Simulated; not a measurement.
# RhMnSbEr2Sn4, PBE: a self-consistent calculation at fixed positions

Program: an electronic-structure code (development build), plane waves with its own PAW datasets. The cell is a stack of two films. It was generated, and needn't be a real material.

## Input

Lengths are in Å, energies in eV and positions fractional. Keys for the starting density, mixing and convergence are left out.

```yaml
crystal:
  lattice:
    - [4.360395, 0.035305, -0.019317]
    - [0.042978, 5.255989, -0.015264]
    - [-0.045204, -0.029344, 10.154445]
  atoms:
    - { symbol: Rh, position: [0.27312, 0.261102, 0.115936] }
    - { symbol: Mn, position: [0.738336, 0.026371, 0.12177] }
    - { symbol: Sb, position: [0.744592, 0.509006, 0.13077] }
    - { symbol: Er, position: [0.109951, 0.024515, 0.384309] }
    - { symbol: Er, position: [0.609425, 0.047441, 0.669007] }
    - { symbol: Sn, position: [0.081813, 0.531743, 0.6026] }
    - { symbol: Sn, position: [0.619963, 0.556723, 0.43998] }
    - { symbol: Sn, position: [0.0814, 0.036586, 0.84195] }
    - { symbol: Sn, position: [0.595951, 0.523077, 0.849859] }
kpoints:
  mp_grid: { grid: [4, 4, 2], shift: [0.0, 0.5, 0.5] }
magnetization:
  spin_polarized: false
scf:
  occupations: { method: fermi_dirac }
  lower_state_search: "off"
hamiltonian:
  pseudopotentials: { kind: paw }
  xc: pbe
basis:
  ecutwfc: 420
```

## Result

- Free energy: -65054.0745 eV per cell, -7228.2305 eV per atom (its zero depends on the PAW datasets)
- Energy extrapolated to zero smearing: -65053.4162 eV per cell
- Valence electrons: 147
- k-points at the start of the run: 16
- Spin: not polarised

Electrons near each atom are the smooth valence density's integral over a sphere (radii in Å: Rh 1.40, Mn 1.40, Sb 1.40, Er 1.40, Sn 1.40). The spheres may overlap, only waves up to 11 Å⁻¹ are summed, and the values aren't ionic charges.

| Atom | Electrons |
|---|---|
| Rh 1 | 16.35 |
| Mn 2 | 14.42 |
| Sb 3 | 13.31 |
| Er 4 | 19.92 |
| Er 5 | 20.14 |
| Sn 6 | 12.35 |
| Sn 7 | 12.35 |
| Sn 8 | 12.26 |
| Sn 9 | 12.16 |

Long-wave Fourier components of the smooth valence density, as its integral over the cell times exp(-iG·r), in electrons:

| h k l | d, Å | Re | Im |
|---|---|---|---|
| 0 0 1 | 10.154 | -1.53 | -2.01 |
| 0 1 0 | 5.255 | 14.0 | -19.0 |
| 0 0 2 | 5.077 | -3.08 | -18.9 |
| 0 1 -1 | 4.678 | 2.68 | -13.8 |
| 0 1 1 | 4.657 | -10.3 | -11.1 |
| 1 0 0 | 4.360 | -1.34 | 13.1 |
| 1 0 -1 | 4.019 | -2.00 | 16.8 |
| 1 0 1 | 3.993 | -9.84 | -1.97 |
| 0 1 -2 | 3.662 | -0.23 | -0.64 |
| 0 1 2 | 3.641 | -30.0 | 8.98 |
| 0 0 3 | 3.385 | -15.3 | -33.1 |
| 1 1 0 | 3.383 | 1.49 | -8.99 |
| 1 -1 0 | 3.329 | 25.0 | -8.77 |
| 1 0 -2 | 3.322 | -14.0 | -17.5 |

This state isn't known to be the ground state.
